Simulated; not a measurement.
# Ga4Cl8H4, PBE: a self-consistent calculation at fixed positions

Program: an electronic-structure code (development build), plane waves with its own PAW datasets. The cell is a known structure type with other elements put in, at an estimated volume, with no exact symmetry. It was generated, and needn't be a real material.

## Input

Lengths are in Å, energies in eV and positions fractional. Keys for the starting density, mixing and convergence are left out.

```yaml
crystal:
  lattice:
    - [6.44312856, 0.12343843, 0.0495698]
    - [3.10283238, -6.32940763, -0.0031042]
    - [0.55198463, -0.03409649, -9.97129944]
  atoms:
    - { symbol: Ga, position: [0.355819, 0.712176, 0.447923] }
    - { symbol: Ga, position: [0.921243, 0.735361, 0.063695] }
    - { symbol: Ga, position: [0.682522, 0.235906, 0.596476] }
    - { symbol: Ga, position: [0.086398, 0.252334, 0.926358] }
    - { symbol: Cl, position: [0.969196, 0.790468, 0.410055] }
    - { symbol: Cl, position: [0.239114, 0.780364, 0.081895] }
    - { symbol: Cl, position: [0.034266, 0.211984, 0.567493] }
    - { symbol: Cl, position: [0.763384, 0.222951, 0.910719] }
    - { symbol: Cl, position: [0.437965, 0.629746, 0.642615] }
    - { symbol: Cl, position: [0.911784, 0.633544, 0.854085] }
    - { symbol: Cl, position: [0.581807, 0.351849, 0.37118] }
    - { symbol: Cl, position: [0.051359, 0.359767, 0.152715] }
    - { symbol: H, position: [0.404578, 0.896161, 0.371805] }
    - { symbol: H, position: [0.695999, 0.894687, 0.114551] }
    - { symbol: H, position: [0.605521, 0.111116, 0.626016] }
    - { symbol: H, position: [0.286806, 0.113812, 0.861941] }
kpoints:
  mp_grid: { grid: [3, 3, 2], shift: [0.5, 0.0, 0.0] }
magnetization:
  spin_polarized: false
scf:
  occupations: { method: gaussian, width: 0.0332 }
hamiltonian:
  pseudopotentials: { kind: paw }
  xc: pbe
basis:
  ecutwfc: 420
```

## Result

- Free energy: -23840.6010 eV per cell, -1490.0376 eV per atom (its zero depends on the PAW datasets)
- Energy extrapolated to zero smearing: -23840.6010 eV per cell
- Valence electrons: 112
- k-points at the start of the run: 10
- Spin: not polarised

Electrons near each atom are the smooth valence density's integral over a sphere (radii in Å: Ga 1.40, Cl 1.28, H 0.66). The spheres may overlap, only waves up to 11 Å⁻¹ are summed, and the values aren't ionic charges.

| Atom | Electrons |
|---|---|
| Ga 1 | 12.32 |
| Ga 2 | 12.25 |
| Ga 3 | 12.41 |
| Ga 4 | 12.27 |
| Cl 5 | 6.18 |
| Cl 6 | 6.21 |
| Cl 7 | 6.21 |
| Cl 8 | 6.23 |
| Cl 9 | 6.33 |
| Cl 10 | 6.23 |
| Cl 11 | 6.21 |
| Cl 12 | 6.17 |
| H 13 | 0.62 |
| H 14 | 0.69 |
| H 15 | 0.92 |
| H 16 | 0.75 |

Long-wave Fourier components of the smooth valence density, as its integral over the cell times exp(-iG·r), in electrons:

| h k l | d, Å | Re | Im |
|---|---|---|---|
| 0 0 1 | 9.975 | -0.60 | 3.36 |
| 0 1 0 | 6.388 | -10.5 | -0.95 |
| 1 0 0 | 5.835 | 18.6 | 2.70 |
| 1 1 0 | 5.659 | 18.2 | -1.02 |
| 0 1 1 | 5.400 | 18.6 | 1.18 |
| 0 1 -1 | 5.358 | -18.0 | -0.62 |
| 1 0 1 | 5.126 | 23.4 | -1.59 |
| 1 1 1 | 5.022 | -24.9 | 1.26 |
| 0 0 2 | 4.987 | 33.2 | -1.23 |
| 1 0 -1 | 4.952 | 39.4 | 1.47 |
| 1 1 -1 | 4.828 | -38.7 | -2.64 |
| 0 1 2 | 3.947 | 2.96 | 3.03 |
| 0 1 -2 | 3.915 | 1.45 | 5.91 |
| 1 0 2 | 3.868 | 15.0 | -1.76 |

This state isn't known to be the ground state.
